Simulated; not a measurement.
# O6F2K6C2, r2SCAN: a self-consistent calculation at fixed positions

Program: an electronic-structure code (development build), plane waves with its own PAW datasets. The cell matches entry 7222940 of the Crystallography Open Database, at 1.014 times its volume per atom.

## Input

Lengths are in Å, energies in eV and positions fractional. Keys for the starting density, mixing and convergence are left out.

```yaml
crystal:
  lattice:
    - [3.726646, 2.151579, 5.489852]
    - [-3.726646, 2.151579, 5.489852]
    - [0.0, -4.303158, 5.489852]
  atoms:
    - { symbol: O, position: [0.9237, 0.75, 0.5763] }
    - { symbol: O, position: [0.5763, 0.9237, 0.75] }
    - { symbol: O, position: [0.75, 0.5763, 0.9237] }
    - { symbol: O, position: [0.0763, 0.25, 0.4237] }
    - { symbol: O, position: [0.4237, 0.0763, 0.25] }
    - { symbol: O, position: [0.25, 0.4237, 0.0763] }
    - { symbol: F, position: [0.0, 0.0, 0.0] }
    - { symbol: F, position: [0.5, 0.5, 0.5] }
    - { symbol: K, position: [0.3169, 0.75, 0.1831] }
    - { symbol: K, position: [0.1831, 0.3169, 0.75] }
    - { symbol: K, position: [0.75, 0.1831, 0.3169] }
    - { symbol: K, position: [0.6831, 0.25, 0.8169] }
    - { symbol: K, position: [0.8169, 0.6831, 0.25] }
    - { symbol: K, position: [0.25, 0.8169, 0.6831] }
    - { symbol: C, position: [0.75, 0.75, 0.75] }
    - { symbol: C, position: [0.25, 0.25, 0.25] }
kpoints:
  mp_grid: { grid: [3, 3, 3], shift: [0.5, 0.5, 0.5] }
magnetization:
  spin_polarized: false
scf:
  occupations: { method: fermi_dirac, width: 0.078 }
  lower_state_search: "off"
hamiltonian:
  pseudopotentials: { kind: paw }
  xc: r2scan
basis:
  ecutwfc: 500
```

## Result

- Free energy: -14802.4305 eV per cell, -925.1519 eV per atom (its zero depends on the PAW datasets)
- Energy extrapolated to zero smearing: -14802.4305 eV per cell
- Valence electrons: 112
- k-points at the start of the run: 6
- Spin: not polarised

Electrons near each atom are the smooth valence density's integral over a sphere (radii in Å: O 0.95, F 0.96, K 1.40, C 1.06). The spheres may overlap, only waves up to 11 Å⁻¹ are summed, and the values aren't ionic charges.

| Atom | Electrons |
|---|---|
| O 1 | 5.96 |
| O 2 | 5.96 |
| O 3 | 5.96 |
| O 4 | 5.96 |
| O 5 | 5.96 |
| O 6 | 5.96 |
| F 7 | 6.74 |
| F 8 | 6.74 |
| K 9 | 7.86 |
| K 10 | 7.86 |
| K 11 | 7.86 |
| K 12 | 7.86 |
| K 13 | 7.86 |
| K 14 | 7.86 |
| C 15 | 5.88 |
| C 16 | 5.88 |

Long-wave Fourier components of the smooth valence density, as the integral over the cell of the density times exp(-iG·r), in electrons:

| h k l | d, Å | Re | Im |
|---|---|---|---|
| 0 1 1 | 5.080 | -2.55 | 0.00 |
| 1 0 1 | 5.080 | -2.55 | 0.00 |
| 1 1 0 | 5.080 | -2.55 | 0.00 |
| 1 0 -1 | 3.727 | 6.60 | 0.00 |
| 1 -1 0 | 3.727 | 6.60 | 0.00 |
| 0 1 -1 | 3.727 | 6.60 | 0.00 |
| 2 1 1 | 3.471 | 26.3 | 0.00 |
| 1 1 2 | 3.471 | 26.3 | 0.00 |
| 1 2 1 | 3.471 | 26.3 | 0.00 |
| 2 0 1 | 3.083 | 7.37 | 0.00 |
| 2 1 0 | 3.083 | -7.37 | 0.00 |
| 0 1 2 | 3.083 | 7.37 | 0.00 |
| 0 2 1 | 3.083 | -7.37 | 0.00 |
| 1 0 2 | 3.083 | -7.37 | 0.00 |

This state isn't known to be the ground state.
